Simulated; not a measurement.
# Na2Ge2Al2, revPBE: a self-consistent calculation at fixed positions

Program: an electronic-structure code (development build), plane waves with its own PAW datasets. The cell is a slab in vacuum. It was generated, and needn't be a real material.

## Input

Lengths are in Å, energies in eV and positions fractional. Keys for the starting density, mixing and convergence are left out.

```yaml
crystal:
  lattice:
    - [4.116211, 0.0, 0.0]
    - [-0.008903, 4.125468, 0.0]
    - [0.0, 0.0, 16.833271]
  atoms:
    - { symbol: Na, position: [0.308652, 0.258954, 0.318224] }
    - { symbol: Na, position: [0.740115, 0.75995, 0.218236] }
    - { symbol: Ge, position: [0.272836, 0.294636, 0.135498] }
    - { symbol: Ge, position: [0.758739, 0.762287, 0.391759] }
    - { symbol: Al, position: [0.71988, 0.262613, 0.039462] }
    - { symbol: Al, position: [0.224698, 0.714481, 0.054749] }
kpoints:
  mp_grid: { grid: [5, 4, 1], shift: [0.0, 0.5, 0.0] }
magnetization:
  spin_polarized: false
scf:
  occupations: { method: fermi_dirac }
  lower_state_search: "off"
hamiltonian:
  pseudopotentials: { kind: paw }
  xc: revpbe
basis:
  ecutwfc: 420
```

## Result

- Free energy: -12651.0881 eV per cell, -2108.5147 eV per atom (its zero depends on the PAW datasets)
- Energy extrapolated to zero smearing: -12651.0302 eV per cell
- Valence electrons: 52
- k-points at the start of the run: 10
- Spin: not polarised

Electrons near each atom are the smooth valence density's integral over a sphere (radii in Å: Na 1.40, Ge 1.40, Al 1.40). The spheres may overlap, only waves up to 11 Å⁻¹ are summed, and the values aren't ionic charges.

| Atom | Electrons |
|---|---|
| Na 1 | 8.30 |
| Na 2 | 8.31 |
| Ge 3 | 13.14 |
| Ge 4 | 12.45 |
| Al 5 | 1.91 |
| Al 6 | 2.09 |

Long-wave Fourier components of the smooth valence density, as its integral over the cell times exp(-iG·r), in electrons:

| h k l | d, Å | Re | Im |
|---|---|---|---|
| 0 0 1 | 16.833 | 1.85 | -37.4 |
| 0 0 2 | 8.417 | -8.36 | 0.22 |
| 0 0 3 | 5.611 | 0.72 | -11.8 |
| 0 0 4 | 4.208 | -16.2 | 3.16 |
| 0 1 0 | 4.125 | -2.64 | 0.27 |
| 1 0 0 | 4.116 | -4.15 | 0.51 |
| 0 1 1 | 4.007 | -3.36 | -9.31 |
| 0 1 -1 | 4.007 | -2.25 | -13.0 |
| 1 0 1 | 3.998 | -1.08 | -7.84 |
| 1 0 -1 | 3.998 | -0.02 | -15.2 |
| 0 1 2 | 3.704 | -12.3 | 5.07 |
| 0 1 -2 | 3.704 | 12.6 | -1.94 |
| 1 0 2 | 3.698 | -11.0 | 1.88 |
| 1 0 -2 | 3.698 | 15.8 | 1.22 |

This state isn't known to be the ground state.
